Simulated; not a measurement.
# Ni2Na2In4, r2SCAN: a self-consistent calculation at fixed positions

Program: an electronic-structure code (development build), plane waves with its own PAW datasets. The cell is a known structure type with other elements put in, then strained and with its atoms displaced. It was generated, and needn't be a real material.

## Input

Lengths are in Å, energies in eV and positions fractional. Keys for the starting density, mixing and convergence are left out.

```yaml
crystal:
  lattice:
    - [4.295066, 0.049387, 0.021769]
    - [2.087905, -5.251647, 0.111773]
    - [-0.036826, 0.141361, -7.265133]
  atoms:
    - { symbol: Ni, position: [0.884773, 0.473082, 0.745325] }
    - { symbol: Ni, position: [0.235065, 0.54709, 0.293758] }
    - { symbol: Na, position: [0.115804, 0.855688, 0.743092] }
    - { symbol: Na, position: [0.952416, 0.107574, 0.306096] }
    - { symbol: In, position: [0.288128, 0.362255, 0.9821] }
    - { symbol: In, position: [0.630827, 0.734632, 0.436203] }
    - { symbol: In, position: [0.702484, 0.704119, 0.037675] }
    - { symbol: In, position: [0.328543, 0.323212, 0.61149] }
kpoints:
  mp_grid: { grid: [5, 4, 3], shift: [0.5, 0.5, 0.0] }
magnetization:
  spin_polarized: false
scf:
  occupations: { method: fermi_dirac }
  lower_state_search: "off"
hamiltonian:
  pseudopotentials: { kind: paw }
  xc: r2scan
basis:
  ecutwfc: 500
```

## Result

- Free energy: -37113.1307 eV per cell, -4639.1413 eV per atom (its zero depends on the PAW datasets)
- Energy extrapolated to zero smearing: -37113.0736 eV per cell
- Valence electrons: 106
- k-points at the start of the run: 30
- Spin: not polarised

Electrons near each atom are the smooth valence density's integral over a sphere (radii in Å: Ni 1.38, Na 1.40, In 1.40). The spheres may overlap, only waves up to 11 Å⁻¹ are summed, and the values aren't ionic charges.

| Atom | Electrons |
|---|---|
| Ni 1 | 18.27 |
| Ni 2 | 17.68 |
| Na 3 | 8.39 |
| Na 4 | 8.32 |
| In 5 | 11.75 |
| In 6 | 11.59 |
| In 7 | 11.62 |
| In 8 | 11.97 |

Long-wave Fourier components of the smooth valence density, as its integral over the cell times exp(-iG·r), in electrons:

| h k l | d, Å | Re | Im |
|---|---|---|---|
| 0 0 1 | 7.261 | -5.16 | 2.68 |
| 0 1 0 | 5.272 | -36.4 | 6.47 |
| 0 1 -1 | 4.347 | -11.7 | 4.06 |
| 0 1 1 | 4.190 | 6.44 | -4.68 |
| 1 0 0 | 4.009 | 9.73 | -9.39 |
| 1 1 0 | 3.945 | -17.2 | 4.68 |
| 0 0 2 | 3.630 | -16.1 | 6.52 |
| 1 0 1 | 3.517 | -6.19 | 11.5 |
| 1 0 -1 | 3.503 | 7.64 | -5.82 |
| 1 1 -1 | 3.503 | -18.7 | 11.3 |
| 1 1 1 | 3.432 | 6.63 | -11.0 |
| 0 1 -2 | 3.046 | 15.5 | 2.18 |
| 0 1 2 | 2.937 | 2.34 | 1.34 |
| 1 -1 0 | 2.751 | 12.7 | 11.4 |

This state isn't known to be the ground state.
